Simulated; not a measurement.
# RuNLi, a composed functional: a self-consistent calculation at fixed positions

Program: an electronic-structure code (development build), plane waves with its own PAW datasets. The cell is a known structure type with other elements put in, then strained and with its atoms displaced. It was generated, and needn't be a real material.

## Input

Lengths are in Å, energies in eV and positions fractional. Keys for the starting density, mixing and convergence are left out.

```yaml
crystal:
  lattice:
    - [2.000962, 3.234151, 0.03713]
    - [-2.030288, 3.251083, 0.048738]
    - [-0.010934, 0.0467, 3.645766]
  atoms:
    - { symbol: Ru, position: [0.663939, 0.651433, 0.012304] }
    - { symbol: "N", position: [0.66821, 0.664326, 0.502279] }
    - { symbol: Li, position: [0.0103, 0.995874, 0.510335] }
kpoints:
  mp_grid: { grid: [3, 3, 3], shift: [0, 0, 0] }
magnetization:
  spin_polarized: false
scf:
  occupations: { method: fermi_dirac, width: 0.0132 }
hamiltonian:
  pseudopotentials: { kind: paw }
  xc:
    exchange: hjs_pbesol
    correlation: pbesol
    exx: { coeff: 0.211, omega: 0.233 }
basis:
  ecutwfc: 420
```

## Result

The hybrid ran on the mesh above. Its free energy and density were then corrected to a 5×5×5 mesh, by adding the change that a PBEsol run showed between the two meshes.

- Free energy: -6414.2909 eV per cell, -2138.0970 eV per atom (its zero depends on the PAW datasets)
- Valence electrons: 24
- k-points at the start of the run: 14
- Spin: not polarised

Electrons near each atom are the smooth valence density's integral over a sphere (radii in Å: Ru 1.40, N 1.02, Li 1.40). The spheres may overlap, only waves up to 11 Å⁻¹ are summed, and the values aren't ionic charges.

| Atom | Electrons |
|---|---|
| Ru 1 | 15.64 |
| N 2 | 5.08 |
| Li 3 | 2.84 |

Long-wave Fourier components of the smooth valence density, as its integral over the cell times exp(-iG·r), in electrons:

| h k l | d, Å | Re | Im |
|---|---|---|---|
| 0 0 1 | 3.645 | 5.26 | -0.68 |
| 0 1 0 | 3.437 | -6.11 | 11.9 |
| 1 0 0 | 3.410 | -5.33 | 12.2 |
| 1 1 0 | 3.242 | -3.96 | -12.6 |
| 0 1 1 | 2.524 | -4.38 | 4.50 |
| 1 0 1 | 2.501 | -3.85 | 4.88 |
| 1 0 -1 | 2.479 | -4.84 | 4.04 |
| 0 1 -1 | 2.478 | -5.23 | 3.51 |
| 1 1 1 | 2.454 | -3.93 | -4.37 |
| 1 1 -1 | 2.392 | -2.82 | -4.89 |
| 1 -1 0 | 2.015 | 9.32 | -0.65 |
| 1 2 0 | 1.911 | 8.52 | 1.12 |
| 2 1 0 | 1.898 | 8.49 | 0.53 |
| 0 0 2 | 1.822 | 8.04 | -1.00 |

This state isn't known to be the ground state.
